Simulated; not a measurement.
# F24Cr4Hg4, PBE: a self-consistent calculation at fixed positions

Program: an electronic-structure code (development build), plane waves with its own PAW datasets. The cell is strained, with displaced atoms. It was generated, and needn't be a real material.

## Input

Lengths are in Å, energies in eV and positions fractional. Keys for the starting density, mixing and convergence are left out.

```yaml
crystal:
  lattice:
    - [5.168869, 6.074625, 4.901231]
    - [-5.215422, 6.059049, 4.970834]
    - [-0.036766, -2.941152, 4.821141]
  atoms:
    - { symbol: F, position: [0.114409, 0.304066, 0.360508] }
    - { symbol: F, position: [0.127906, 0.813383, 0.863092] }
    - { symbol: F, position: [0.622194, 0.815997, 0.358517] }
    - { symbol: F, position: [0.622148, 0.307448, 0.886953] }
    - { symbol: F, position: [0.476988, 0.606242, 0.705724] }
    - { symbol: F, position: [0.470202, 0.116734, 0.193216] }
    - { symbol: F, position: [0.951577, 0.116912, 0.671743] }
    - { symbol: F, position: [0.979865, 0.60874, 0.200624] }
    - { symbol: F, position: [0.302916, 0.958524, 0.540671] }
    - { symbol: F, position: [0.302046, 0.45778, 0.013005] }
    - { symbol: F, position: [0.790146, 0.470275, 0.509555] }
    - { symbol: F, position: [0.801418, 0.9652, 0.022149] }
    - { symbol: F, position: [0.375459, 0.67994, 0.160994] }
    - { symbol: F, position: [0.390467, 0.190098, 0.622432] }
    - { symbol: F, position: [0.879169, 0.185474, 0.146246] }
    - { symbol: F, position: [0.891212, 0.688847, 0.641208] }
    - { symbol: F, position: [0.039419, 0.381771, 0.805544] }
    - { symbol: F, position: [0.030716, 0.883633, 0.30257] }
    - { symbol: F, position: [0.55457, 0.875045, 0.822447] }
    - { symbol: F, position: [0.541961, 0.376846, 0.323983] }
    - { symbol: F, position: [0.177711, 0.043354, 0.986876] }
    - { symbol: F, position: [0.196533, 0.546243, 0.486779] }
    - { symbol: F, position: [0.685498, 0.547652, 0.988918] }
    - { symbol: F, position: [0.710575, 0.034064, 0.483164] }
    - { symbol: Cr, position: [0.0078, 0.998792, 0.993624] }
    - { symbol: Cr, position: [0.986542, 0.499565, 0.519392] }
    - { symbol: Cr, position: [0.488253, 0.505824, 0.011236] }
    - { symbol: Cr, position: [0.500241, 0.00061, 0.510743] }
    - { symbol: Hg, position: [0.252813, 0.758095, 0.473249] }
    - { symbol: Hg, position: [0.244916, 0.247968, 0.008778] }
    - { symbol: Hg, position: [0.755351, 0.248243, 0.496749] }
    - { symbol: Hg, position: [0.757046, 0.740454, 0.988795] }
kpoints:
  mp_grid: { grid: [2, 2, 3], shift: [0.0, 0.5, 0.5] }
magnetization:
  spin_polarized: false
scf:
  occupations: { method: fermi_dirac }
  lower_state_search: "off"
hamiltonian:
  pseudopotentials: { kind: paw }
  xc: pbe
basis:
  ecutwfc: 420
```

## Result

- Free energy: -88157.0510 eV per cell, -2754.9078 eV per atom (its zero depends on the PAW datasets)
- Energy extrapolated to zero smearing: -88156.3439 eV per cell
- Valence electrons: 304
- k-points at the start of the run: 6
- Spin: not polarised

Electrons near each atom are the smooth valence density's integral over a sphere (radii in Å: F 0.96, Cr 1.40, Hg 1.40). The spheres may overlap, only waves up to 11 Å⁻¹ are summed, and the values aren't ionic charges.

| Atom | Electrons |
|---|---|
| F 1 | 6.65 |
| F 2 | 6.66 |
| F 3 | 6.65 |
| F 4 | 6.62 |
| F 5 | 6.64 |
| F 6 | 6.63 |
| F 7 | 6.68 |
| F 8 | 6.63 |
| F 9 | 6.65 |
| F 10 | 6.64 |
| F 11 | 6.64 |
| F 12 | 6.61 |
| F 13 | 6.74 |
| F 14 | 6.65 |
| F 15 | 6.66 |
| F 16 | 6.68 |
| F 17 | 6.69 |
| F 18 | 6.66 |
| F 19 | 6.68 |
| F 20 | 6.65 |
| F 21 | 6.70 |
| F 22 | 6.62 |
| F 23 | 6.66 |
| F 24 | 6.62 |
| Cr 25 | 14.14 |
| Cr 26 | 13.92 |
| Cr 27 | 14.02 |
| Cr 28 | 13.78 |
| Hg 29 | 18.47 |
| Hg 30 | 18.36 |
| Hg 31 | 18.51 |
| Hg 32 | 18.45 |

Long-wave Fourier components of the smooth valence density, as its integral over the cell times exp(-iG·r), in electrons:

| h k l | d, Å | Re | Im |
|---|---|---|---|
| 0 1 0 | 8.644 | 0.35 | 0.23 |
| 1 0 0 | 8.609 | 2.30 | 1.79 |
| 1 1 0 | 7.750 | 2.76 | -1.00 |
| 0 0 1 | 5.596 | -0.69 | -3.09 |
| 1 -1 0 | 5.192 | 1.47 | 0.45 |
| 0 1 1 | 4.892 | -2.78 | 1.22 |
| 1 1 1 | 4.858 | 10.7 | -5.37 |
| 1 0 1 | 4.837 | -3.86 | -1.41 |
| 1 2 0 | 4.634 | 2.51 | 0.75 |
| 2 1 0 | 4.618 | -1.20 | -4.03 |
| 1 0 -1 | 4.559 | 3.87 | -3.84 |
| 0 1 -1 | 4.524 | -0.78 | 0.92 |
| 0 2 0 | 4.322 | -4.42 | -3.75 |
| 2 0 0 | 4.305 | -9.04 | -1.11 |

This state isn't known to be the ground state.
